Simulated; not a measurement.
# As4KClO6, PBE: a self-consistent calculation at fixed positions

Program: an electronic-structure code (development build), plane waves with its own PAW datasets. The cell is disordered. It was generated, and needn't be a real material.

## Input

Lengths are in Å, energies in eV and positions fractional. Keys for the starting density, mixing and convergence are left out.

```yaml
crystal:
  lattice:
    - [6.776467, -0.179115, 1.022085]
    - [0.261764, 5.694352, -1.054536]
    - [1.052592, 2.355248, 5.678613]
  atoms:
    - { symbol: As, position: [0.68904, 0.553799, 0.775288] }
    - { symbol: As, position: [0.337221, 0.356422, 0.14974] }
    - { symbol: As, position: [0.027379, 0.443953, 0.930285] }
    - { symbol: As, position: [0.433543, 0.505589, 0.505585] }
    - { symbol: K, position: [0.993771, 0.872758, 0.243148] }
    - { symbol: Cl, position: [0.527525, 0.943126, 0.57293] }
    - { symbol: O, position: [0.899611, 0.917003, 0.752693] }
    - { symbol: O, position: [0.164284, 0.163218, 0.621682] }
    - { symbol: O, position: [0.351033, 0.156436, 0.836967] }
    - { symbol: O, position: [0.522918, 0.94937, 0.03906] }
    - { symbol: O, position: [0.191952, 0.799632, 0.635276] }
    - { symbol: O, position: [0.753664, 0.281296, 0.498024] }
kpoints:
  mp_grid: { grid: [3, 3, 3], shift: [0.0, 0.0, 0.5] }
magnetization:
  spin_polarized: false
scf:
  occupations: { method: fermi_dirac }
  lower_state_search: "off"
hamiltonian:
  pseudopotentials: { kind: paw }
  xc: pbe
basis:
  ecutwfc: 420
```

## Result

- Free energy: -25422.9649 eV per cell, -2118.5804 eV per atom (its zero depends on the PAW datasets)
- Energy extrapolated to zero smearing: -25422.8322 eV per cell
- Valence electrons: 112
- k-points at the start of the run: 14
- Spin: not polarised

Electrons near each atom are the smooth valence density's integral over a sphere (radii in Å: As 1.40, K 1.40, Cl 1.28, O 0.95). The spheres may overlap, only waves up to 11 Å⁻¹ are summed, and the values aren't ionic charges.

| Atom | Electrons |
|---|---|
| As 1 | 13.50 |
| As 2 | 13.51 |
| As 3 | 13.47 |
| As 4 | 13.47 |
| K 5 | 7.79 |
| Cl 6 | 6.00 |
| O 7 | 5.20 |
| O 8 | 5.22 |
| O 9 | 5.25 |
| O 10 | 5.20 |
| O 11 | 5.26 |
| O 12 | 5.27 |

Long-wave Fourier components of the smooth valence density, as its integral over the cell times exp(-iG·r), in electrons:

| h k l | d, Å | Re | Im |
|---|---|---|---|
| 1 0 0 | 6.537 | -8.74 | -10.2 |
| 0 0 1 | 5.811 | -1.12 | 20.4 |
| 0 1 0 | 5.648 | -18.3 | -7.74 |
| 1 0 1 | 5.188 | 1.39 | 0.09 |
| 0 1 1 | 4.601 | -9.30 | -10.2 |
| 1 -1 0 | 4.443 | 18.9 | -4.33 |
| 1 1 0 | 4.123 | -4.95 | 4.02 |
| 1 1 1 | 4.122 | -9.28 | -2.92 |
| 1 0 -1 | 3.810 | 21.3 | -5.00 |
| 0 1 -1 | 3.659 | 1.47 | -1.67 |
| 1 -1 1 | 3.577 | 0.94 | -3.15 |
| 1 -1 -1 | 3.483 | -14.6 | 3.37 |
| 2 0 1 | 3.306 | 20.5 | -7.49 |
| 2 0 0 | 3.268 | 7.75 | 5.95 |

This state isn't known to be the ground state.
